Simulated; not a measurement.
# Br4Au2Ge6, PBE: a self-consistent calculation at fixed positions

Program: an electronic-structure code (development build), plane waves with its own PAW datasets. The cell is a known structure type with other elements put in, then strained and with its atoms displaced. It was generated, and needn't be a real material.

## Input

Lengths are in Å, energies in eV and positions fractional. Keys for the starting density, mixing and convergence are left out.

```yaml
crystal:
  lattice:
    - [-4.162546, 7.486386, 0.051777]
    - [4.154119, 0.026511, 4.471957]
    - [4.141264, 7.474098, 0.055995]
  atoms:
    - { symbol: Br, position: [0.281529, 0.481585, 0.759203] }
    - { symbol: Br, position: [0.725528, 0.428879, 0.294927] }
    - { symbol: Br, position: [0.207513, 0.467547, 0.295684] }
    - { symbol: Br, position: [0.779573, 0.554038, 0.718021] }
    - { symbol: Au, position: [0.675707, 0.97804, 0.657552] }
    - { symbol: Au, position: [0.329814, 0.97271, 0.358617] }
    - { symbol: Ge, position: [0.205963, 0.040106, 0.124459] }
    - { symbol: Ge, position: [0.877003, 0.005312, 0.799268] }
    - { symbol: Ge, position: [0.81351, 0.963986, 0.361714] }
    - { symbol: Ge, position: [0.193866, 0.019124, 0.606042] }
    - { symbol: Ge, position: [0.636718, 0.963938, 0.205382] }
    - { symbol: Ge, position: [0.292038, 0.000735, 0.864222] }
kpoints:
  mp_grid: { grid: [3, 4, 3], shift: [0.0, 0.0, 0.0] }
magnetization:
  spin_polarized: false
scf:
  occupations: { method: tetrahedron }
  lower_state_search: "off"
hamiltonian:
  pseudopotentials: { kind: paw }
  xc: pbe
basis:
  ecutwfc: 420
```

## Result

- Free energy: -63194.3069 eV per cell, -5266.1922 eV per atom (its zero depends on the PAW datasets)
- Valence electrons: 150
- k-points at the start of the run: 19
- Spin: not polarised

Electrons near each atom are the smooth valence density's integral over a sphere (radii in Å: Br 1.40, Au 1.40, Ge 1.40). The spheres may overlap, only waves up to 11 Å⁻¹ are summed, and the values aren't ionic charges.

| Atom | Electrons |
|---|---|
| Br 1 | 6.01 |
| Br 2 | 6.02 |
| Br 3 | 5.99 |
| Br 4 | 6.02 |
| Au 5 | 18.00 |
| Au 6 | 18.43 |
| Ge 7 | 13.12 |
| Ge 8 | 12.81 |
| Ge 9 | 13.12 |
| Ge 10 | 13.86 |
| Ge 11 | 12.95 |
| Ge 12 | 13.01 |

Long-wave Fourier components of the smooth valence density, as its integral over the cell times exp(-iG·r), in electrons:

| h k l | d, Å | Re | Im |
|---|---|---|---|
| 1 0 1 | 7.480 | -3.53 | -0.17 |
| 1 0 0 | 5.657 | -4.79 | -5.58 |
| 0 1 1 | 5.653 | -9.52 | -4.70 |
| 1 -1 0 | 5.623 | 3.66 | -1.10 |
| 0 0 1 | 5.610 | -16.7 | -0.03 |
| 0 1 0 | 4.470 | 79.9 | 3.16 |
| 1 -1 -1 | 4.152 | 7.48 | -17.1 |
| 2 0 1 | 3.879 | 4.21 | 0.22 |
| 1 1 2 | 3.872 | 6.24 | -7.65 |
| 1 1 1 | 3.861 | -3.31 | 2.30 |
| 2 -1 1 | 3.843 | 6.31 | -6.54 |
| 1 0 2 | 3.833 | 9.42 | -16.0 |
| 1 -1 1 | 3.812 | -0.14 | 4.34 |
| 2 0 2 | 3.740 | -37.1 | -2.54 |

This state isn't known to be the ground state.
